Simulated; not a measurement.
# TiIr3, a composed functional: a self-consistent calculation at fixed positions

Program: an electronic-structure code (development build), plane waves with its own PAW datasets. The cell is a known structure type with other elements put in, at an estimated volume. It was generated, and needn't be a real material.

## Input

Lengths are in Å, energies in eV and positions fractional. Keys for the starting density, mixing and convergence are left out.

```yaml
crystal:
  lattice:
    - [3.939098, 0.0, 0.0]
    - [0.0, 3.939098, 0.0]
    - [0.0, 0.0, 3.939098]
  atoms:
    - { symbol: Ti, position: [0.0, 0.0, 0.0] }
    - { symbol: Ir, position: [0.0, 0.5, 0.5] }
    - { symbol: Ir, position: [0.5, 0.0, 0.5] }
    - { symbol: Ir, position: [0.5, 0.5, 0.0] }
kpoints:
  mp_grid: { grid: [5, 5, 5], shift: [0.5, 0.5, 0.5] }
magnetization:
  spin_polarized: false
scf:
  occupations: { method: fermi_dirac, width: 0.0248 }
  lower_state_search: "off"
hamiltonian:
  pseudopotentials: { kind: paw }
  xc: { exchange: r2scan, correlation: pbesol }
basis:
  ecutwfc: 500
```

## Result

- Free energy: -38396.4132 eV per cell, -9599.1033 eV per atom (its zero depends on the PAW datasets)
- Energy extrapolated to zero smearing: -38396.4079 eV per cell
- Valence electrons: 63
- k-points at the start of the run: 10
- Spin: not polarised

Electrons near each atom are the smooth valence density's integral over a sphere (radii in Å: Ti 1.40, Ir 1.40). The spheres may overlap, only waves up to 11 Å⁻¹ are summed, and the values aren't ionic charges.

| Atom | Electrons |
|---|---|
| Ti 1 | 11.00 |
| Ir 2 | 16.07 |
| Ir 3 | 16.07 |
| Ir 4 | 16.07 |

Long-wave Fourier components of the smooth valence density, as its integral over the cell times exp(-iG·r), in electrons:

| h k l | d, Å | Re | Im |
|---|---|---|---|
| 0 0 1 | 3.939 | -3.60 | 0.00 |
| 0 1 0 | 3.939 | -3.60 | 0.00 |
| 1 0 0 | 3.939 | -3.60 | 0.00 |
| 0 1 1 | 2.785 | -2.43 | 0.00 |
| 0 1 -1 | 2.785 | -2.43 | 0.00 |
| 1 0 1 | 2.785 | -2.43 | 0.00 |
| 1 0 -1 | 2.785 | -2.43 | 0.00 |
| 1 1 0 | 2.785 | -2.43 | 0.00 |
| 1 -1 0 | 2.785 | -2.43 | 0.00 |
| 1 1 1 | 2.274 | 26.6 | 0.00 |
| 1 1 -1 | 2.274 | 26.6 | 0.00 |
| 1 -1 1 | 2.274 | 26.6 | 0.00 |
| 1 -1 -1 | 2.274 | 26.6 | 0.00 |
| 0 0 2 | 1.970 | 21.2 | 0.00 |

This state isn't known to be the ground state.
